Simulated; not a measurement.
# B4Tm2As4, PBE: a self-consistent calculation at fixed positions

Program: an electronic-structure code (development build), plane waves with its own PAW datasets. The cell is a known structure type with other elements put in, at an estimated volume. It was generated, and needn't be a real material.

## Input

Lengths are in Å, energies in eV and positions fractional. Keys for the starting density, mixing and convergence are left out.

```yaml
crystal:
  lattice:
    - [6.1386796, 0.0, 0.0]
    - [0.0, 6.1386796, 0.0]
    - [0.0, 0.0, 4.00405774]
  atoms:
    - { symbol: B, position: [0.3626, 0.8626, 0.5] }
    - { symbol: B, position: [0.1374, 0.3626, 0.5] }
    - { symbol: B, position: [0.6374, 0.1374, 0.5] }
    - { symbol: B, position: [0.8626, 0.6374, 0.5] }
    - { symbol: Tm, position: [0.0, 0.0, 0.0] }
    - { symbol: Tm, position: [0.5, 0.5, 0.0] }
    - { symbol: As, position: [0.1611, 0.6611, 0.5] }
    - { symbol: As, position: [0.3389, 0.1611, 0.5] }
    - { symbol: As, position: [0.8389, 0.3389, 0.5] }
    - { symbol: As, position: [0.6611, 0.8389, 0.5] }
kpoints:
  mp_grid: { grid: [3, 3, 5], shift: [0.5, 0.5, 0.0] }
magnetization:
  spin_polarized: true
scf:
  occupations: { method: fermi_dirac }
hamiltonian:
  pseudopotentials: { kind: paw }
  xc: pbe
basis:
  ecutwfc: 420
```

## Result

- Free energy: -45864.0570 eV per cell, -4586.4057 eV per atom (its zero depends on the PAW datasets)
- Energy extrapolated to zero smearing: -45863.8342 eV per cell
- Valence electrons: 118
- k-points at the start of the run: 9
- Spin: collinear
- Total spin moment of the cell: about 1.8 μB

Electrons near each atom are the smooth valence density's integral over a sphere (radii in Å: B 1.15, Tm 1.40, As 1.40). The spheres may overlap, only waves up to 11 Å⁻¹ are summed, and the values aren't ionic charges. The spin moments are the program's own, from other spheres that don't overlap.

| Atom | Electrons | Spin moment, μB |
|---|---|---|
| B 1 | 3.75 | -0.01 |
| B 2 | 3.75 | -0.01 |
| B 3 | 3.75 | -0.01 |
| B 4 | 3.75 | -0.01 |
| Tm 5 | 20.94 | 1.02 |
| Tm 6 | 20.94 | 1.02 |
| As 7 | 15.28 | 0.00 |
| As 8 | 15.28 | 0.00 |
| As 9 | 15.28 | 0.00 |
| As 10 | 15.28 | 0.00 |

Long-wave Fourier components of the smooth valence density, as its integral over the cell times exp(-iG·r), in electrons:

| h k l | d, Å | Re | Im |
|---|---|---|---|
| 1 1 0 | 4.341 | 20.1 | 0.00 |
| 1 -1 0 | 4.341 | 20.1 | 0.00 |
| 0 0 1 | 4.004 | -18.5 | 0.00 |
| 0 2 0 | 3.069 | 13.2 | 0.00 |
| 2 0 0 | 3.069 | 13.2 | 0.00 |
| 1 1 1 | 2.943 | 44.8 | 0.00 |
| 1 1 -1 | 2.943 | 44.8 | 0.00 |
| 1 -1 1 | 2.943 | 44.8 | 0.00 |
| 1 -1 -1 | 2.943 | 44.8 | 0.00 |
| 1 2 0 | 2.745 | -25.0 | 0.00 |
| 1 -2 0 | 2.745 | 25.0 | 0.00 |
| 2 1 0 | 2.745 | 25.0 | 0.00 |
| 2 -1 0 | 2.745 | -25.0 | 0.00 |
| 0 2 1 | 2.436 | 43.4 | 0.00 |

This state isn't known to be the ground state. An open f shell has many self-consistent states, and a run often ends in a higher one.
